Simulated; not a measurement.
# Nb2Cu4S8K2, r2SCAN: a self-consistent calculation at fixed positions

Program: an electronic-structure code (development build), plane waves with its own PAW datasets. The cell is a known structure type with other elements put in, then strained and with its atoms displaced. It was generated, and needn't be a real material.

## Input

Lengths are in Å, energies in eV and positions fractional. Keys for the starting density, mixing and convergence are left out.

```yaml
crystal:
  lattice:
    - [-7.436638, 0.073011, -0.000479]
    - [0.000355, 0.011194, 5.592612]
    - [-0.089551, 9.203135, 2.814878]
  atoms:
    - { symbol: Nb, position: [0.764661, 0.408519, 0.219928] }
    - { symbol: Nb, position: [0.254572, 0.648728, 0.785488] }
    - { symbol: Cu, position: [0.038469, 0.451727, 0.010648] }
    - { symbol: Cu, position: [0.52461, 0.494609, 0.987119] }
    - { symbol: S, position: [0.747199, 0.799534, 0.986342] }
    - { symbol: S, position: [0.285828, 0.778924, 0.982962] }
    - { symbol: K, position: [0.758304, 0.908575, 0.629591] }
    - { symbol: K, position: [0.253374, 0.5811, 0.361657] }
    - { symbol: S, position: [0.731093, 0.511052, 0.415293] }
    - { symbol: S, position: [0.235301, 0.968939, 0.595553] }
    - { symbol: Cu, position: [0.749221, 0.861085, 0.196951] }
    - { symbol: Cu, position: [0.205216, 0.067999, 0.794131] }
    - { symbol: S, position: [0.033935, 0.132004, 0.215752] }
    - { symbol: S, position: [0.032934, 0.391059, 0.773401] }
    - { symbol: S, position: [0.465826, 0.165731, 0.226096] }
    - { symbol: S, position: [0.497565, 0.422997, 0.735131] }
kpoints:
  mp_grid: { grid: [3, 4, 2], shift: [0.5, 0.0, 0.5] }
magnetization:
  spin_polarized: false
scf:
  occupations: { method: fermi_dirac, width: 0.1084 }
  lower_state_search: "off"
hamiltonian:
  pseudopotentials: { kind: paw }
  xc: r2scan
basis:
  ecutwfc: 500
```

## Result

- Free energy: -45995.3231 eV per cell, -2874.7077 eV per atom (its zero depends on the PAW datasets)
- Energy extrapolated to zero smearing: -45995.3217 eV per cell
- Valence electrons: 168
- k-points at the start of the run: 12
- Spin: not polarised

Electrons near each atom are the smooth valence density's integral over a sphere (radii in Å: Nb 1.40, Cu 1.40, S 1.32, K 1.40). The spheres may overlap, only waves up to 11 Å⁻¹ are summed, and the values aren't ionic charges.

| Atom | Electrons |
|---|---|
| Nb 1 | 11.44 |
| Nb 2 | 12.07 |
| Cu 3 | 18.59 |
| Cu 4 | 18.51 |
| S 5 | 5.34 |
| S 6 | 5.63 |
| K 7 | 7.79 |
| K 8 | 7.79 |
| S 9 | 5.53 |
| S 10 | 5.63 |
| Cu 11 | 18.65 |
| Cu 12 | 19.20 |
| S 13 | 5.30 |
| S 14 | 5.60 |
| S 15 | 5.19 |
| S 16 | 5.34 |

Long-wave Fourier components of the smooth valence density, as the integral over the cell of the density times exp(-iG·r), in electrons:

| h k l | d, Å | Re | Im |
|---|---|---|---|
| 0 0 1 | 9.196 | 45.6 | 1.74 |
| 1 0 0 | 7.436 | 3.98 | -4.28 |
| 1 0 1 | 5.838 | 47.7 | 0.19 |
| 1 0 -1 | 5.728 | -44.6 | -3.20 |
| 0 1 1 | 5.357 | -23.5 | 6.81 |
| 0 1 0 | 5.345 | -21.8 | 7.96 |
| 0 0 2 | 4.598 | -17.5 | -1.80 |
| 1 1 1 | 4.358 | 8.05 | 5.71 |
| 1 -1 0 | 4.352 | 16.6 | 6.10 |
| 1 -1 -1 | 4.335 | -3.15 | 4.46 |
| 1 1 0 | 4.328 | -2.86 | -9.39 |
| 0 1 2 | 4.140 | -32.9 | -12.3 |
| 0 1 -1 | 4.123 | -27.2 | -9.00 |
| 1 0 2 | 3.945 | 24.2 | -0.18 |

This state isn't known to be the ground state.
